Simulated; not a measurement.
# S2Cd3NaO6, PBE: a self-consistent calculation at fixed positions

Program: an electronic-structure code (development build), plane waves with its own PAW datasets. The cell is a known structure type with other elements put in, at an estimated volume. It was generated, and needn't be a real material.

## Input

Lengths are in Å, energies in eV and positions fractional. Keys for the starting density, mixing and convergence are left out.

```yaml
crystal:
  lattice:
    - [2.791867, 4.835653, 0.0]
    - [-2.791867, 4.835653, 0.0]
    - [0.0, 0.0, 7.040404]
  atoms:
    - { symbol: S, position: [0.3333, 0.3334, 0.1975] }
    - { symbol: S, position: [0.6667, 0.6666, 0.8025] }
    - { symbol: Cd, position: [0.3333, 0.3334, 0.6131] }
    - { symbol: Cd, position: [0.6667, 0.6666, 0.3869] }
    - { symbol: Na, position: [0.0, 0.0, 0.5] }
    - { symbol: O, position: [0.1956, 0.1956, 0.2863] }
    - { symbol: O, position: [0.6088, 0.1956, 0.2863] }
    - { symbol: O, position: [0.1956, 0.6088, 0.2863] }
    - { symbol: O, position: [0.3912, 0.8044, 0.7137] }
    - { symbol: O, position: [0.8044, 0.8044, 0.7137] }
    - { symbol: O, position: [0.8044, 0.3912, 0.7137] }
    - { symbol: Cd, position: [0.0, 0.0, 0.0] }
kpoints:
  mp_grid: { grid: [4, 4, 3], shift: [0.0, 0.0, 0.5] }
magnetization:
  spin_polarized: false
scf:
  occupations: { method: fermi_dirac }
  lower_state_search: "off"
hamiltonian:
  pseudopotentials: { kind: paw }
  xc: pbe
basis:
  ecutwfc: 420
```

## Result

- Free energy: -31452.5028 eV per cell, -2621.0419 eV per atom (its zero depends on the PAW datasets)
- Energy extrapolated to zero smearing: -31452.3960 eV per cell
- Valence electrons: 117
- k-points at the start of the run: 17
- Spin: not polarised

Electrons near each atom are the smooth valence density's integral over a sphere (radii in Å: S 1.32, Cd 1.40, Na 1.40, O 0.95). The spheres may overlap, only waves up to 11 Å⁻¹ are summed, and the values aren't ionic charges.

| Atom | Electrons |
|---|---|
| S 1 | 9.05 |
| S 2 | 9.05 |
| Cd 3 | 18.53 |
| Cd 4 | 18.53 |
| Na 5 | 8.34 |
| O 6 | 5.94 |
| O 7 | 5.94 |
| O 8 | 5.94 |
| O 9 | 5.94 |
| O 10 | 5.94 |
| O 11 | 5.94 |
| Cd 12 | 18.50 |

Long-wave Fourier components of the smooth valence density, as its integral over the cell times exp(-iG·r), in electrons:

| h k l | d, Å | Re | Im |
|---|---|---|---|
| 0 0 1 | 7.040 | -22.2 | 0.00 |
| 0 1 0 | 4.836 | 2.49 | 0.00 |
| 1 0 0 | 4.836 | 2.51 | 0.00 |
| 1 1 0 | 4.836 | 2.51 | 0.00 |
| 0 1 1 | 3.986 | 18.8 | 0.00 |
| 0 1 -1 | 3.986 | 19.6 | 0.00 |
| 1 0 1 | 3.986 | 18.8 | 0.00 |
| 1 0 -1 | 3.986 | 19.6 | 0.00 |
| 1 1 1 | 3.986 | 19.6 | 0.00 |
| 1 1 -1 | 3.986 | 18.8 | 0.00 |
| 0 0 2 | 3.520 | -4.54 | 0.00 |
| 0 1 -2 | 2.846 | 39.7 | 0.00 |
| 1 0 -2 | 2.846 | 39.7 | 0.00 |
| 1 1 2 | 2.846 | 39.7 | 0.00 |

This state isn't known to be the ground state.
